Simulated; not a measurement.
# Tl2SrCo2, r2SCAN: a self-consistent calculation at fixed positions

Program: an electronic-structure code (development build), plane waves with its own PAW datasets. The cell is a known structure type with other elements put in, at an estimated volume. It was generated, and needn't be a real material.

## Input

Lengths are in Å, energies in eV and positions fractional. Keys for the starting density, mixing and convergence are left out.

```yaml
crystal:
  lattice:
    - [0.0, 4.100523, 0.0]
    - [4.100523, 0.0, 0.0]
    - [2.050261, 2.050261, -6.273995]
  atoms:
    - { symbol: Tl, position: [0.3525, 0.3525, 0.295] }
    - { symbol: Tl, position: [0.6475, 0.6475, 0.705] }
    - { symbol: Sr, position: [0.0, 0.0, 0.0] }
    - { symbol: Co, position: [0.75, 0.25, 0.5] }
    - { symbol: Co, position: [0.25, 0.75, 0.5] }
kpoints:
  mp_grid: { grid: [5, 5, 3], shift: [0.5, 0.5, 0.5] }
magnetization:
  spin_polarized: false
scf:
  occupations: { method: cold, width: 0.2331 }
  lower_state_search: "off"
hamiltonian:
  pseudopotentials: { kind: paw }
  xc: r2scan
basis:
  ecutwfc: 500
```

## Result

- Free energy: -36732.6982 eV per cell, -7346.5396 eV per atom (its zero depends on the PAW datasets)
- Energy extrapolated to zero smearing: -36732.7277 eV per cell
- Valence electrons: 70
- k-points at the start of the run: 24
- Spin: not polarised

Electrons near each atom are the smooth valence density's integral over a sphere (radii in Å: Tl 1.40, Sr 1.40, Co 1.39). The spheres may overlap, only waves up to 11 Å⁻¹ are summed, and the values aren't ionic charges.

| Atom | Electrons |
|---|---|
| Tl 1 | 11.73 |
| Tl 2 | 11.73 |
| Sr 3 | 8.04 |
| Co 4 | 16.89 |
| Co 5 | 16.89 |

Long-wave Fourier components of the smooth valence density, as its integral over the cell times exp(-iG·r), in electrons:

| h k l | d, Å | Re | Im |
|---|---|---|---|
| 0 0 1 | 6.274 | -29.8 | 0.00 |
| 0 1 0 | 3.898 | -4.58 | 0.00 |
| 0 1 1 | 3.898 | -4.58 | 0.00 |
| 1 0 0 | 3.898 | -4.58 | 0.00 |
| 1 0 1 | 3.898 | -4.58 | 0.00 |
| 0 0 2 | 3.137 | 18.3 | 0.00 |
| 0 1 -1 | 2.928 | 17.0 | 0.00 |
| 1 0 2 | 2.928 | 17.0 | 0.00 |
| 0 1 2 | 2.928 | 17.0 | 0.00 |
| 1 0 -1 | 2.928 | 17.0 | 0.00 |
| 1 1 1 | 2.900 | -7.08 | 0.00 |
| 1 -1 0 | 2.900 | -7.08 | 0.00 |
| 1 1 0 | 2.632 | 24.1 | 0.00 |
| 1 1 2 | 2.632 | 24.1 | 0.00 |

This state isn't known to be the ground state.
